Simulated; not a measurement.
# Na6S8Sb2, r2SCAN: a self-consistent calculation at fixed positions

Program: an electronic-structure code (development build), plane waves with its own PAW datasets. The cell matches entry 4518779 of the Crystallography Open Database, at 1.016 times its volume per atom.

## Input

Lengths are in Å, energies in eV and positions fractional. Keys for the starting density, mixing and convergence are left out.

```yaml
crystal:
  lattice:
    - [7.202079, 0.0, 0.0]
    - [0.0, 7.202079, 0.0]
    - [0.0, 0.0, 7.327017]
  atoms:
    - { symbol: Na, position: [0.0, 0.5, 0.0601] }
    - { symbol: Na, position: [0.5, 0.0, 0.9399] }
    - { symbol: Na, position: [0.5, 0.0, 0.4399] }
    - { symbol: Na, position: [0.0, 0.5, 0.5601] }
    - { symbol: Na, position: [0.0, 0.0, 0.5] }
    - { symbol: Na, position: [0.5, 0.5, 0.0] }
    - { symbol: S, position: [0.2056, 0.1724, 0.1829] }
    - { symbol: S, position: [0.1724, 0.7944, 0.8171] }
    - { symbol: S, position: [0.7944, 0.8276, 0.1829] }
    - { symbol: S, position: [0.8276, 0.2056, 0.8171] }
    - { symbol: S, position: [0.7056, 0.3276, 0.3171] }
    - { symbol: S, position: [0.6724, 0.7056, 0.6829] }
    - { symbol: S, position: [0.2944, 0.6724, 0.3171] }
    - { symbol: S, position: [0.3276, 0.2944, 0.6829] }
    - { symbol: Sb, position: [0.0, 0.0, 0.0] }
    - { symbol: Sb, position: [0.5, 0.5, 0.5] }
kpoints:
  mp_grid: { grid: [3, 3, 3], shift: [0.5, 0.5, 0.0] }
magnetization:
  spin_polarized: false
scf:
  occupations: { method: fermi_dirac }
  lower_state_search: "off"
hamiltonian:
  pseudopotentials: { kind: paw }
  xc: r2scan
basis:
  ecutwfc: 500
```

## Result

- Free energy: -29191.4837 eV per cell, -1824.4677 eV per atom (its zero depends on the PAW datasets)
- Energy extrapolated to zero smearing: -29191.4837 eV per cell
- Valence electrons: 132
- k-points at the start of the run: 6
- Spin: not polarised

Electrons near each atom are the smooth valence density's integral over a sphere (radii in Å: Na 1.40, S 1.32, Sb 1.40). The spheres may overlap, only waves up to 11 Å⁻¹ are summed, and the values aren't ionic charges.

| Atom | Electrons |
|---|---|
| Na 1 | 8.20 |
| Na 2 | 8.20 |
| Na 3 | 8.20 |
| Na 4 | 8.20 |
| Na 5 | 8.16 |
| Na 6 | 8.16 |
| S 7 | 5.33 |
| S 8 | 5.33 |
| S 9 | 5.33 |
| S 10 | 5.33 |
| S 11 | 5.33 |
| S 12 | 5.33 |
| S 13 | 5.33 |
| S 14 | 5.33 |
| Sb 15 | 13.28 |
| Sb 16 | 13.28 |

Long-wave Fourier components of the smooth valence density, as its integral over the cell times exp(-iG·r), in electrons:

| h k l | d, Å | Re | Im |
|---|---|---|---|
| 0 1 1 | 5.136 | 13.9 | 0.00 |
| 0 1 -1 | 5.136 | 13.9 | 0.00 |
| 1 0 1 | 5.136 | 13.9 | 0.00 |
| 1 0 -1 | 5.136 | 13.9 | 0.00 |
| 1 1 0 | 5.093 | 12.9 | 0.00 |
| 1 -1 0 | 5.093 | 12.9 | 0.00 |
| 0 0 2 | 3.663 | 36.5 | 0.00 |
| 0 2 0 | 3.601 | 43.1 | 0.00 |
| 2 0 0 | 3.601 | 43.1 | 0.00 |
| 0 1 2 | 3.265 | 0.00 | 17.1 |
| 0 1 -2 | 3.265 | 0.00 | -17.1 |
| 1 0 2 | 3.265 | 0.00 | -17.1 |
| 1 0 -2 | 3.265 | 0.00 | 17.1 |
| 0 2 1 | 3.232 | 0.00 | -3.25 |

This state isn't known to be the ground state.
